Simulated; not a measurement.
# SNH3, r2SCAN: a self-consistent calculation at fixed positions

Program: an electronic-structure code (development build), plane waves with its own PAW datasets. The system is an isolated atom, molecule or cluster in a periodic box.

## Input

Lengths are in Å, energies in eV and positions fractional. Keys for the starting density, mixing and convergence are left out.

```yaml
crystal:
  lattice:
    - [11.343696, 0.0, 0.0]
    - [0.0, 10.648657, 0.0]
    - [0.0, 0.0, 9.738619]
  atoms:
    - { symbol: S, position: [0.423366435, 0.469745974, 0.454294965] }
    - { symbol: "N", position: [0.574043519, 0.493702149, 0.473944213] }
    - { symbol: H, position: [0.39001447, 0.584529263, 0.494591684] }
    - { symbol: H, position: [0.584807426, 0.563111839, 0.545705035] }
    - { symbol: H, position: [0.60998553, 0.415470737, 0.517482117] }
kpoints:
  mp_grid: { grid: [1, 1, 1], shift: [0.0, 0.0, 0.0] }
magnetization:
  spin_polarized: false
scf:
  occupations: { method: gaussian, width: 0.0108 }
  lower_state_search: "off"
hamiltonian:
  pseudopotentials: { kind: paw }
  xc: r2scan
basis:
  ecutwfc: 500
```

## Result

- Free energy: -1338.1366 eV per cell, -267.6273 eV per atom (its zero depends on the PAW datasets)
- Energy extrapolated to zero smearing: -1338.1366 eV per cell
- Valence electrons: 14
- k-points at the start of the run: 1
- Spin: not polarised

Electrons near each atom are the smooth valence density's integral over a sphere (radii in Å: S 1.32, N 1.02, H 0.66). The spheres may overlap, only waves up to 11 Å⁻¹ are summed, and the values aren't ionic charges.

| Atom | Electrons |
|---|---|
| S 1 | 5.74 |
| N 2 | 5.36 |
| H 3 | 0.77 |
| H 4 | 0.95 |
| H 5 | 0.96 |

Long-wave Fourier components of the smooth valence density, as its integral over the cell times exp(-iG·r), in electrons:

| h k l | d, Å | Re | Im |
|---|---|---|---|
| 1 0 0 | 11.344 | -11.7 | -0.02 |
| 0 1 0 | 10.649 | -12.9 | -0.94 |
| 0 0 1 | 9.739 | -12.8 | -2.19 |
| 1 1 0 | 7.764 | 10.7 | 0.68 |
| 1 -1 0 | 7.764 | 10.9 | -0.89 |
| 1 0 1 | 7.389 | 10.2 | 1.69 |
| 1 0 -1 | 7.389 | 11.1 | -2.00 |
| 0 1 1 | 7.186 | 11.5 | 2.89 |
| 0 1 -1 | 7.186 | 12.1 | -1.23 |
| 1 1 1 | 6.071 | -9.23 | -2.09 |
| 1 1 -1 | 6.071 | -10.5 | 1.23 |
| 1 -1 1 | 6.071 | -9.75 | -0.86 |
| 1 -1 -1 | 6.071 | -10.1 | 2.76 |
| 2 0 0 | 5.672 | 6.09 | -0.32 |

This state isn't known to be the ground state.
